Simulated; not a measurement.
# F6SiBa, PBE: a self-consistent calculation at fixed positions

Program: an electronic-structure code (development build), plane waves with its own PAW datasets. The cell is strained, with displaced atoms. It was generated, and needn't be a real material.

## Input

Lengths are in Å, energies in eV and positions fractional. Keys for the starting density, mixing and convergence are left out.

```yaml
crystal:
  lattice:
    - [3.675458, 2.11083, 2.335608]
    - [-3.729282, 2.119404, 2.410738]
    - [-0.019487, -4.246424, 2.387551]
  atoms:
    - { symbol: F, position: [0.228527, 0.961753, 0.230691] }
    - { symbol: F, position: [0.266828, 0.232509, 0.948654] }
    - { symbol: F, position: [0.888016, 0.282472, 0.199984] }
    - { symbol: F, position: [0.742367, 0.108789, 0.74157] }
    - { symbol: F, position: [0.109828, 0.789463, 0.739408] }
    - { symbol: F, position: [0.72805, 0.739141, 0.062046] }
    - { symbol: Si, position: [0.980178, 0.992776, 0.987665] }
    - { symbol: Ba, position: [0.468138, 0.470835, 0.493462] }
kpoints:
  mp_grid: { grid: [4, 4, 4], shift: [0.0, 0.5, 0.5] }
magnetization:
  spin_polarized: false
scf:
  occupations: { method: fermi_dirac }
  lower_state_search: "off"
hamiltonian:
  pseudopotentials: { kind: paw }
  xc: pbe
basis:
  ecutwfc: 420
```

## Result

- Free energy: -11445.8509 eV per cell, -1430.7314 eV per atom (its zero depends on the PAW datasets)
- Energy extrapolated to zero smearing: -11445.8509 eV per cell
- Valence electrons: 56
- k-points at the start of the run: 32
- Spin: not polarised

Electrons near each atom are the smooth valence density's integral over a sphere (radii in Å: F 0.96, Si 1.40, Ba 1.40). The spheres may overlap, only waves up to 11 Å⁻¹ are summed, and the values aren't ionic charges.

| Atom | Electrons |
|---|---|
| F 1 | 6.87 |
| F 2 | 6.82 |
| F 3 | 6.76 |
| F 4 | 6.77 |
| F 5 | 6.78 |
| F 6 | 6.77 |
| Si 7 | 7.47 |
| Ba 8 | 7.29 |

Long-wave Fourier components of the smooth valence density, as the integral over the cell of the density times exp(-iG·r), in electrons:

| h k l | d, Å | Re | Im |
|---|---|---|---|
| 0 1 0 | 4.803 | 7.81 | -3.69 |
| 0 0 1 | 4.758 | 10.0 | -0.15 |
| 1 0 0 | 4.714 | 4.94 | -0.89 |
| 1 -1 0 | 3.702 | 5.96 | -3.91 |
| 0 1 -1 | 3.684 | 8.26 | -3.23 |
| 1 0 -1 | 3.676 | 6.01 | 1.75 |
| 0 1 1 | 3.141 | 2.84 | 0.80 |
| 1 1 0 | 3.105 | 5.78 | -1.96 |
| 1 0 1 | 3.096 | 4.06 | 0.53 |
| 1 -1 -1 | 2.939 | 7.25 | 1.48 |
| 1 -1 1 | 2.905 | 5.61 | -2.02 |
| 1 1 -1 | 2.900 | 5.63 | -7.97 |
| 0 2 0 | 2.401 | -10.4 | 0.80 |
| 0 0 2 | 2.379 | -8.31 | -5.27 |

This state isn't known to be the ground state.
